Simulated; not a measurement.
# As2Co2SiC, B3LYP: a self-consistent calculation at fixed positions

Program: an electronic-structure code (development build), plane waves with its own PAW datasets. The cell is a known structure type with other elements put in, at an estimated volume. It was generated, and needn't be a real material.

## Input

Lengths are in Å, energies in eV and positions fractional. Keys for the starting density, mixing and convergence are left out.

```yaml
crystal:
  lattice:
    - [-1.885103, 2.887838, 4.218973]
    - [3.770206, 0.0, 0.0]
    - [1.885103, 2.887838, -4.218973]
  atoms:
    - { symbol: As, position: [0.30941, 0.80941, 0.69059] }
    - { symbol: As, position: [0.69059, 0.19059, 0.30941] }
    - { symbol: Co, position: [0.7949, 0.5, 0.7949], spin: 3.0 }
    - { symbol: Co, position: [0.2051, 0.5, 0.2051], spin: -3.0 }
    - { symbol: Si, position: [0.0, 0.0, 0.0] }
    - { symbol: C, position: [0.5, 0.5, 0.5] }
kpoints:
  mp_grid: { grid: [4, 5, 4], shift: [0, 0, 0] }
magnetization:
  spin_polarized: true
scf:
  occupations: { method: methfessel_paxton, width: 0.0686 }
hamiltonian:
  pseudopotentials: { kind: paw }
  xc: b3lyp
basis:
  ecutwfc: 420
```

## Result

- Free energy: -20880.5905 eV per cell, -3480.0984 eV per atom (its zero depends on the PAW datasets)
- Energy extrapolated to zero smearing: -20880.5905 eV per cell
- Valence electrons: 72
- k-points at the start of the run: 27
- Spin: collinear
- Total spin moment of the cell: about 0.0 μB

Electrons near each atom are the smooth valence density's integral over a sphere (radii in Å: As 1.40, Co 1.39, Si 1.40, C 1.06). The spheres may overlap, only waves up to 11 Å⁻¹ are summed, and the values aren't ionic charges. The spin moments are the program's own, from other spheres that don't overlap.

| Atom | Electrons | Spin moment, μB |
|---|---|---|
| As 1 | 13.65 | 0.00 |
| As 2 | 13.65 | 0.00 |
| Co 3 | 17.59 | 0.03 |
| Co 4 | 17.59 | -0.05 |
| Si 5 | 3.69 | 0.00 |
| C 6 | 4.04 | 0.00 |

Long-wave Fourier components of the smooth valence density, as its integral over the cell times exp(-iG·r), in electrons:

| h k l | d, Å | Re | Im |
|---|---|---|---|
| 0 0 1 | 4.766 | -1.53 | 0.00 |
| 1 0 0 | 4.766 | -1.53 | 0.00 |
| 1 0 -1 | 4.219 | 16.7 | 0.00 |
| 0 1 0 | 3.442 | -20.3 | 0.00 |
| 1 -1 -1 | 3.442 | -20.3 | 0.00 |
| 0 1 1 | 3.157 | -24.2 | 0.00 |
| 1 -1 0 | 3.157 | -24.2 | 0.00 |
| 1 0 1 | 2.888 | 1.36 | 0.00 |
| 1 0 -2 | 2.529 | 21.1 | 0.00 |
| 2 0 -1 | 2.529 | 21.1 | 0.00 |
| 0 1 -1 | 2.528 | 9.02 | 0.00 |
| 1 1 0 | 2.528 | 9.02 | 0.00 |
| 1 -1 -2 | 2.528 | 9.02 | 0.00 |
| 2 -1 -1 | 2.528 | 9.02 | 0.00 |

This state isn't known to be the ground state.
